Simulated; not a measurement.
# Pb2Ti2O6, PBE +U: a self-consistent calculation at fixed positions

Program: an electronic-structure code (development build), plane waves with its own PAW datasets. The cell matches entry 1011028 of the Crystallography Open Database, at 1.022 times its volume per atom.

## Input

Lengths are in Å, energies in eV and positions fractional. Keys for the starting density, mixing and convergence are left out.

```yaml
crystal:
  lattice:
    - [4.02850168, 0.0, 0.0]
    - [0.0, 8.48201029, 0.0]
    - [0.0, 0.0, 3.902611]
  atoms:
    - { symbol: Pb, position: [0.0, 0.0, 0.0] }
    - { symbol: Pb, position: [0.0, 0.5, 0.0] }
    - { symbol: Ti, position: [0.5, 0.25, 0.5] }
    - { symbol: Ti, position: [0.5, 0.75, 0.5] }
    - { symbol: O, position: [0.5, 0.25, 0.0] }
    - { symbol: O, position: [0.5, 0.75, 0.0] }
    - { symbol: O, position: [0.5, 0.0, 0.5] }
    - { symbol: O, position: [0.5, 0.5, 0.5] }
    - { symbol: O, position: [0.0, 0.25, 0.5] }
    - { symbol: O, position: [0.0, 0.75, 0.5] }
kpoints:
  mp_grid: { grid: [5, 2, 5], shift: [0.0, 0.5, 0.5] }
magnetization:
  spin_polarized: false
scf:
  occupations: { method: cold, width: 0.0276 }
hamiltonian:
  pseudopotentials: { kind: paw }
  xc: pbe
  hubbard:
    projectors: all-electron-ortho-atomic
    sites: [{ species: Ti, l: d, u_eff: 5.78 }]
basis:
  ecutwfc: 420
```

## Result

- Free energy: -32214.7054 eV per cell, -3221.4705 eV per atom (its zero depends on the PAW datasets)
- Energy extrapolated to zero smearing: -32214.7054 eV per cell
- Valence electrons: 88
- k-points at the start of the run: 9
- Spin: not polarised

Electrons near each atom are the smooth valence density's integral over a sphere (radii in Å: Pb 1.40, Ti 1.40, O 0.95). The spheres may overlap, only waves up to 11 Å⁻¹ are summed, and the values aren't ionic charges.

| Atom | Electrons |
|---|---|
| Pb 1 | 11.74 |
| Pb 2 | 11.74 |
| Ti 3 | 11.35 |
| Ti 4 | 11.35 |
| O 5 | 5.72 |
| O 6 | 5.72 |
| O 7 | 5.62 |
| O 8 | 5.62 |
| O 9 | 5.68 |
| O 10 | 5.68 |

Eigenvalues of the Hubbard occupation matrices (for one spin):

- Ti 3 3d: 0.13 0.14 0.16 0.27 0.30
- Ti 4 3d: 0.13 0.14 0.16 0.27 0.30

Long-wave Fourier components of the smooth valence density, as the integral over the cell of the density times exp(-iG·r), in electrons:

| h k l | d, Å | Re | Im |
|---|---|---|---|
| 0 2 0 | 4.241 | -8.54 | 0.00 |
| 1 0 0 | 4.029 | -8.51 | 0.00 |
| 0 0 1 | 3.903 | -8.48 | 0.00 |
| 1 2 0 | 2.921 | 19.3 | 0.00 |
| 1 -2 0 | 2.921 | 19.3 | 0.00 |
| 0 2 1 | 2.872 | 19.0 | 0.00 |
| 0 2 -1 | 2.872 | 19.0 | 0.00 |
| 1 0 1 | 2.803 | 18.5 | 0.00 |
| 1 0 -1 | 2.803 | 18.5 | 0.00 |
| 1 2 1 | 2.338 | 21.8 | 0.00 |
| 1 2 -1 | 2.338 | 21.8 | 0.00 |
| 1 -2 1 | 2.338 | 21.8 | 0.00 |
| 1 -2 -1 | 2.338 | 21.8 | 0.00 |
| 0 4 0 | 2.120 | 39.5 | 0.00 |

This state isn't known to be the ground state.
